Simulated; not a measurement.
# Mg2, r2SCAN: a self-consistent calculation at fixed positions

Program: an electronic-structure code (development build), plane waves with its own PAW datasets. The system is an isolated atom, molecule or cluster in a periodic box.

## Input

Lengths are in Å, energies in eV and positions fractional. Keys for the starting density, mixing and convergence are left out.

```yaml
crystal:
  lattice:
    - [10.630269, 0.0, 0.0]
    - [0.0, 10.141963, 0.0]
    - [0.0, 0.0, 12.871795]
  atoms:
    - { symbol: Mg, position: [0.42375, 0.226218, 0.806843] }
    - { symbol: Mg, position: [0.426812, 0.139498, 0.591664] }
kpoints:
  mp_grid: { grid: [1, 1, 1], shift: [0.0, 0.0, 0.0] }
magnetization:
  spin_polarized: false
scf:
  occupations: { method: fermi_dirac }
  lower_state_search: "off"
hamiltonian:
  pseudopotentials: { kind: paw }
  xc: r2scan
basis:
  ecutwfc: 500
```

## Result

- Free energy: -3849.3386 eV per cell, -1924.6693 eV per atom (its zero depends on the PAW datasets)
- Energy extrapolated to zero smearing: -3849.3384 eV per cell
- Valence electrons: 20
- k-points at the start of the run: 1
- Spin: not polarised

Electrons near each atom are the smooth valence density's integral over a sphere (radii in Å: Mg 1.40). The spheres may overlap, only waves up to 11 Å⁻¹ are summed, and the values aren't ionic charges.

| Atom | Electrons |
|---|---|
| Mg 1 | 8.74 |
| Mg 2 | 8.74 |

Long-wave Fourier components of the smooth valence density, as its integral over the cell times exp(-iG·r), in electrons:

| h k l | d, Å | Re | Im |
|---|---|---|---|
| 0 0 1 | 12.872 | -4.72 | 14.3 |
| 1 0 0 | 10.630 | -17.1 | -8.67 |
| 0 1 0 | 10.142 | 7.52 | -16.8 |
| 1 0 1 | 8.197 | 10.4 | -10.3 |
| 1 0 -1 | 8.197 | -2.16 | 14.2 |
| 0 1 1 | 7.966 | 7.90 | 7.23 |
| 0 1 -1 | 7.966 | -17.0 | -1.75 |
| 1 1 0 | 7.338 | -13.8 | 11.1 |
| 1 -1 0 | 7.338 | 0.84 | -17.6 |
| 0 0 2 | 6.436 | -3.03 | -2.24 |
| 1 1 1 | 6.375 | -3.71 | -9.84 |
| 1 1 -1 | 6.375 | 13.8 | 8.89 |
| 1 -1 1 | 6.375 | 15.4 | 5.93 |
| 1 -1 -1 | 6.375 | -9.85 | 2.74 |

This state isn't known to be the ground state.
